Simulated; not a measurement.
# Li2BH8, r2SCAN: a self-consistent calculation at fixed positions

Program: an electronic-structure code (development build), plane waves with its own PAW datasets. The cell is a crystal's, with a point defect. It was generated, and needn't be a real material.

## Input

Lengths are in Å, energies in eV and positions fractional. Keys for the starting density, mixing and convergence are left out.

```yaml
crystal:
  lattice:
    - [2.161647, 3.755269, -0.013544]
    - [-2.161228, 3.755027, -0.008313]
    - [-0.008514, -0.020542, 7.050877]
  atoms:
    - { symbol: Li, position: [0.317738, 0.322807, 0.006224] }
    - { symbol: Li, position: [0.705499, 0.638723, 0.502896] }
    - { symbol: B, position: [0.329898, 0.343376, 0.574455] }
    - { symbol: H, position: [0.358666, 0.324548, 0.420722] }
    - { symbol: H, position: [0.64994, 0.661549, 0.925322] }
    - { symbol: H, position: [0.209136, 0.233007, 0.628269] }
    - { symbol: H, position: [0.801432, 0.41693, 0.128466] }
    - { symbol: H, position: [0.597591, 0.212773, 0.638403] }
    - { symbol: H, position: [0.796347, 0.809503, 0.131149] }
    - { symbol: H, position: [0.186819, 0.592602, 0.620909] }
    - { symbol: H, position: [0.39865, 0.769156, 0.129943] }
kpoints:
  mp_grid: { grid: [5, 5, 3], shift: [0.5, 0.5, 0.0] }
magnetization:
  spin_polarized: false
scf:
  occupations: { method: fermi_dirac }
  lower_state_search: "off"
hamiltonian:
  pseudopotentials: { kind: paw }
  xc: r2scan
total_charge: -1
basis:
  ecutwfc: 500
```

## Result

- Free energy: -687.6636 eV per cell, -62.5149 eV per atom (its zero depends on the PAW datasets)
- Energy extrapolated to zero smearing: -687.6071 eV per cell
- Valence electrons: 18
- k-points at the start of the run: 38
- Spin: not polarised

Electrons near each atom are the smooth valence density's integral over a sphere (radii in Å: Li 1.40, B 1.15, H 0.66). The spheres may overlap, only waves up to 11 Å⁻¹ are summed, and the values aren't ionic charges.

| Atom | Electrons |
|---|---|
| Li 1 | 2.38 |
| Li 2 | 2.38 |
| B 3 | 4.58 |
| H 4 | 0.88 |
| H 5 | 0.58 |
| H 6 | 1.02 |
| H 7 | 0.50 |
| H 8 | 0.87 |
| H 9 | 0.51 |
| H 10 | 0.98 |
| H 11 | 0.50 |

Long-wave Fourier components of the smooth valence density, as its integral over the cell times exp(-iG·r), in electrons:

| h k l | d, Å | Re | Im |
|---|---|---|---|
| 0 0 1 | 7.051 | -2.24 | 1.11 |
| 1 1 0 | 3.755 | -4.29 | 1.94 |
| 1 0 0 | 3.747 | -3.56 | -1.67 |
| 0 1 0 | 3.746 | -4.75 | -1.92 |
| 0 0 2 | 3.525 | 5.45 | -4.99 |
| 1 1 -1 | 3.322 | 2.18 | -0.59 |
| 1 0 -1 | 3.316 | -0.84 | 0.91 |
| 0 1 -1 | 3.309 | -0.10 | 1.44 |
| 0 1 1 | 3.307 | 2.81 | 0.32 |
| 1 1 1 | 3.306 | -0.52 | -1.63 |
| 1 0 1 | 3.302 | 1.84 | -0.09 |
| 1 1 -2 | 2.578 | -3.91 | 0.15 |
| 1 0 -2 | 2.574 | -0.65 | -0.81 |
| 0 1 -2 | 2.568 | -1.53 | -1.49 |

This state isn't known to be the ground state.
